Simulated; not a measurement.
# Rh3LaB, r2SCAN: a self-consistent calculation at fixed positions

Program: an electronic-structure code (development build), plane waves with its own PAW datasets. The cell is strained, with displaced atoms. It was generated, and needn't be a real material.

## Input

Lengths are in Å, energies in eV and positions fractional. Keys for the starting density, mixing and convergence are left out.

```yaml
crystal:
  lattice:
    - [4.279178, 0.054665, 0.03457]
    - [0.054665, 4.23874, -0.010045]
    - [0.03457, -0.010045, 4.212379]
  atoms:
    - { symbol: Rh, position: [0.02545, 0.518825, 0.476785] }
    - { symbol: Rh, position: [0.500493, 0.996836, 0.520047] }
    - { symbol: Rh, position: [0.519401, 0.491708, 0.001662] }
    - { symbol: La, position: [0.947238, 0.977896, 0.002016] }
    - { symbol: B, position: [0.488076, 0.509826, 0.531142] }
kpoints:
  mp_grid: { grid: [4, 4, 4], shift: [0.0, 0.0, 0.5] }
magnetization:
  spin_polarized: false
scf:
  occupations: { method: fermi_dirac }
  lower_state_search: "off"
hamiltonian:
  pseudopotentials: { kind: paw }
  xc: r2scan
basis:
  ecutwfc: 500
```

## Result

- Free energy: -25670.1866 eV per cell, -5134.0373 eV per atom (its zero depends on the PAW datasets)
- Energy extrapolated to zero smearing: -25670.1362 eV per cell
- Valence electrons: 65
- k-points at the start of the run: 32
- Spin: not polarised

Electrons near each atom are the smooth valence density's integral over a sphere (radii in Å: Rh 1.40, La 1.40, B 1.15). The spheres may overlap, only waves up to 11 Å⁻¹ are summed, and the values aren't ionic charges.

| Atom | Electrons |
|---|---|
| Rh 1 | 16.51 |
| Rh 2 | 16.52 |
| Rh 3 | 16.56 |
| La 4 | 8.44 |
| B 5 | 3.37 |

Long-wave Fourier components of the smooth valence density, as its integral over the cell times exp(-iG·r), in electrons:

| h k l | d, Å | Re | Im |
|---|---|---|---|
| 1 0 0 | 4.278 | -9.41 | 1.49 |
| 0 1 0 | 4.238 | -8.93 | 2.18 |
| 0 0 1 | 4.212 | -8.68 | -0.08 |
| 1 1 0 | 3.050 | -5.48 | 3.99 |
| 1 0 1 | 3.026 | -5.63 | 1.31 |
| 0 1 -1 | 2.995 | -5.72 | -4.24 |
| 0 1 1 | 2.980 | -5.43 | 1.10 |
| 1 0 -1 | 2.977 | -5.22 | 7.49 |
| 1 -1 0 | 2.973 | -5.67 | -0.18 |
| 1 1 1 | 2.480 | 28.0 | -1.52 |
| 1 1 -1 | 2.461 | 27.0 | -1.94 |
| 1 -1 1 | 2.446 | 27.6 | -1.51 |
| 1 -1 -1 | 2.412 | 27.2 | -1.98 |
| 2 0 0 | 2.139 | 23.5 | -2.99 |

This state isn't known to be the ground state.
